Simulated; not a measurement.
# Cu2RuSiS4, LDA with spin-orbit coupling: a self-consistent calculation at fixed positions

Program: an electronic-structure code (development build), plane waves with its own PAW datasets. The cell is a known structure type with other elements put in, at an estimated volume. It was generated, and needn't be a real material.

## Input

Lengths are in Å, energies in eV and positions fractional. Keys for the starting density, mixing and convergence are left out.

```yaml
crystal:
  lattice:
    - [0.0, 5.380622, 0.0]
    - [5.380622, 0.0, 0.0]
    - [2.690311, 2.690311, -5.309891]
  atoms:
    - { symbol: Cu, position: [0.75, 0.25, 0.5] }
    - { symbol: Cu, position: [0.25, 0.75, 0.5] }
    - { symbol: Ru, position: [0.0, 0.0, 0.0] }
    - { symbol: Si, position: [0.5, 0.5, 0.0] }
    - { symbol: S, position: [0.1345, 0.1345, 0.249] }
    - { symbol: S, position: [0.8655, 0.3835, 0.751] }
    - { symbol: S, position: [0.6165, 0.6165, 0.249] }
    - { symbol: S, position: [0.3835, 0.8655, 0.751] }
kpoints:
  mp_grid: { grid: [4, 4, 4], shift: [0.0, 0.0, 0.0] }
magnetization:
  noncollinear: true
  spin_orbit: true
scf:
  occupations: { method: fermi_dirac }
hamiltonian:
  pseudopotentials: { kind: paw_fr }
  xc: lda
basis:
  ecutwfc: 420
```

## Result

- Free energy: -22960.1490 eV per cell, -2870.0186 eV per atom (its zero depends on the PAW datasets)
- Energy extrapolated to zero smearing: -22960.0501 eV per cell
- Valence electrons: 82
- k-points at the start of the run: 13
- Spin: spinor wavefunctions, with every site's spin moment under 0.01 μB

Electrons near each atom are the smooth valence density's integral over a sphere (radii in Å: Cu 1.40, Ru 1.40, Si 1.40, S 1.32). The spheres may overlap, only waves up to 11 Å⁻¹ are summed, and the values aren't ionic charges.

| Atom | Electrons |
|---|---|
| Cu 1 | 18.68 |
| Cu 2 | 18.68 |
| Ru 3 | 15.14 |
| Si 4 | 3.57 |
| S 5 | 5.43 |
| S 6 | 5.43 |
| S 7 | 5.43 |
| S 8 | 5.43 |

Long-wave Fourier components of the smooth valence density, as its integral over the cell times exp(-iG·r), in electrons:

| h k l | d, Å | Re | Im |
|---|---|---|---|
| 0 0 1 | 5.310 | -18.4 | 0.00 |
| 0 1 0 | 4.800 | 9.93 | 0.00 |
| 0 1 1 | 4.800 | 9.93 | 0.00 |
| 1 0 0 | 4.800 | 9.93 | 0.00 |
| 1 0 1 | 4.800 | 9.93 | 0.00 |
| 1 1 1 | 3.805 | -18.7 | 0.00 |
| 1 -1 0 | 3.805 | -18.7 | 0.00 |
| 1 1 0 | 3.093 | 40.4 | -10.8 |
| 1 1 2 | 3.093 | 40.4 | 10.8 |
| 1 -1 1 | 3.093 | 40.4 | -10.8 |
| 1 -1 -1 | 3.093 | 40.4 | 10.8 |
| 0 1 2 | 2.957 | 9.00 | 0.00 |
| 0 1 -1 | 2.957 | 9.00 | 0.00 |
| 1 0 2 | 2.957 | 9.00 | 0.00 |

This state isn't known to be the ground state.
